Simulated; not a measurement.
# PICa2, r2SCAN0: a self-consistent calculation at fixed positions

Program: an electronic-structure code (development build), plane waves with its own PAW datasets. The cell is a known structure type with other elements put in, then strained and with its atoms displaced. It was generated, and needn't be a real material.

## Input

Lengths are in Å, energies in eV and positions fractional. Keys for the starting density, mixing and convergence are left out.

```yaml
crystal:
  lattice:
    - [2.13536, 3.67361, 0.011955]
    - [-2.137787, 3.675011, -0.005796]
    - [-2.106982, 1.231476, 7.197753]
  atoms:
    - { symbol: P, position: [0.489512, 0.007156, 0.533104] }
    - { symbol: I, position: [0.106751, 0.965441, 0.978835] }
    - { symbol: Ca, position: [0.175905, 0.582105, 0.678274] }
    - { symbol: Ca, position: [0.821765, 0.445502, 0.325303] }
kpoints:
  mp_grid: { grid: [3, 3, 2], shift: [0, 0, 0] }
magnetization:
  spin_polarized: false
scf:
  occupations: { method: fermi_dirac }
hamiltonian:
  pseudopotentials: { kind: paw }
  xc: r2scan0
basis:
  ecutwfc: 500
```

## Result

The hybrid ran on the mesh above. Its free energy and density were then corrected to a 5×5×3 mesh, by adding the change that an r2SCAN run showed between the two meshes.

- Free energy: -11936.0592 eV per cell, -2984.0148 eV per atom (its zero depends on the PAW datasets)
- Valence electrons: 42
- k-points at the start of the run: 10
- Spin: not polarised

Electrons near each atom are the smooth valence density's integral over a sphere (radii in Å: P 1.39, I 1.40, Ca 1.40). The spheres may overlap, only waves up to 11 Å⁻¹ are summed, and the values aren't ionic charges.

| Atom | Electrons |
|---|---|
| P 1 | 4.71 |
| I 2 | 15.18 |
| Ca 3 | 8.57 |
| Ca 4 | 8.40 |

Long-wave Fourier components of the smooth valence density, as the integral over the cell of the density times exp(-iG·r), in electrons:

| h k l | d, Å | Re | Im |
|---|---|---|---|
| 0 0 1 | 7.205 | 3.09 | 3.09 |
| 1 0 0 | 3.645 | 12.2 | -7.50 |
| 0 1 1 | 3.638 | 8.79 | 4.65 |
| 1 1 0 | 3.621 | 7.43 | -5.12 |
| 0 0 2 | 3.603 | 6.12 | 2.15 |
| 0 1 0 | 3.503 | 2.41 | 3.35 |
| 1 0 -1 | 3.486 | -2.10 | -7.82 |
| 1 1 1 | 3.481 | 2.37 | -3.08 |
| 1 0 1 | 3.060 | 17.7 | -5.51 |
| 0 1 2 | 3.041 | 20.7 | 2.80 |
| 1 1 -1 | 3.036 | 20.6 | -5.92 |
| 0 1 -1 | 2.818 | 16.3 | -0.02 |
| 1 1 2 | 2.802 | 16.5 | -2.12 |
| 1 0 -2 | 2.797 | 9.02 | -8.22 |

This state isn't known to be the ground state.
